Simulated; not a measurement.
# SnHgK2Se4, r2SCAN: a self-consistent calculation at fixed positions

Program: an electronic-structure code (development build), plane waves with its own PAW datasets. The cell is strained, with displaced atoms. It was generated, and needn't be a real material.

## Input

Lengths are in Å, energies in eV and positions fractional. Keys for the starting density, mixing and convergence are left out.

```yaml
crystal:
  lattice:
    - [-4.134432, 3.986147, 3.405846]
    - [4.126179, -3.966129, 3.373025]
    - [3.975546, 3.807243, -3.382606]
  atoms:
    - { symbol: Sn, position: [0.506397, 0.512889, 0.010772] }
    - { symbol: Hg, position: [0.000642, 0.986538, 0.993537] }
    - { symbol: K, position: [0.493495, 0.005877, 0.507948] }
    - { symbol: K, position: [0.006518, 0.509738, 0.505335] }
    - { symbol: Se, position: [0.568681, 0.558555, 0.656347] }
    - { symbol: Se, position: [0.430405, 0.084773, 0.998091] }
    - { symbol: Se, position: [0.902927, 0.905813, 0.344262] }
    - { symbol: Se, position: [0.110338, 0.442925, 0.001828] }
kpoints:
  mp_grid: { grid: [4, 4, 3], shift: [0.5, 0.0, 0.5] }
magnetization:
  spin_polarized: false
scf:
  occupations: { method: gaussian, width: 0.2887 }
  lower_state_search: "off"
hamiltonian:
  pseudopotentials: { kind: paw }
  xc: r2scan
basis:
  ecutwfc: 500
```

## Result

- Free energy: -44870.4473 eV per cell, -5608.8059 eV per atom (its zero depends on the PAW datasets)
- Energy extrapolated to zero smearing: -44870.4473 eV per cell
- Valence electrons: 116
- k-points at the start of the run: 24
- Spin: not polarised

Electrons near each atom are the smooth valence density's integral over a sphere (radii in Å: Sn 1.40, Hg 1.40, K 1.40, Se 1.40). The spheres may overlap, only waves up to 11 Å⁻¹ are summed, and the values aren't ionic charges.

| Atom | Electrons |
|---|---|
| Sn 1 | 12.42 |
| Hg 2 | 18.66 |
| K 3 | 7.83 |
| K 4 | 7.83 |
| Se 5 | 15.13 |
| Se 6 | 15.08 |
| Se 7 | 15.16 |
| Se 8 | 15.13 |

Long-wave Fourier components of the smooth valence density, as its integral over the cell times exp(-iG·r), in electrons:

| h k l | d, Å | Re | Im |
|---|---|---|---|
| 1 -1 0 | 5.729 | 27.5 | -1.81 |
| 0 0 1 | 5.504 | 26.6 | 0.57 |
| 1 0 -1 | 5.203 | 2.59 | -2.60 |
| 0 1 0 | 5.192 | 3.14 | 3.31 |
| 1 0 0 | 5.128 | 2.48 | -1.20 |
| 0 1 -1 | 5.099 | 3.01 | 1.62 |
| 1 -1 -1 | 4.048 | 8.43 | 1.13 |
| 1 -1 1 | 3.894 | 10.6 | -0.02 |
| 1 1 -1 | 3.389 | -12.4 | 0.24 |
| 2 -1 -1 | 3.222 | 7.87 | 28.7 |
| 1 -2 0 | 3.209 | 4.27 | -35.8 |
| 2 -1 0 | 3.164 | 7.53 | 33.8 |
| 1 -2 1 | 3.147 | 3.90 | -36.0 |
| 0 1 1 | 3.135 | 6.19 | -28.8 |

This state isn't known to be the ground state.
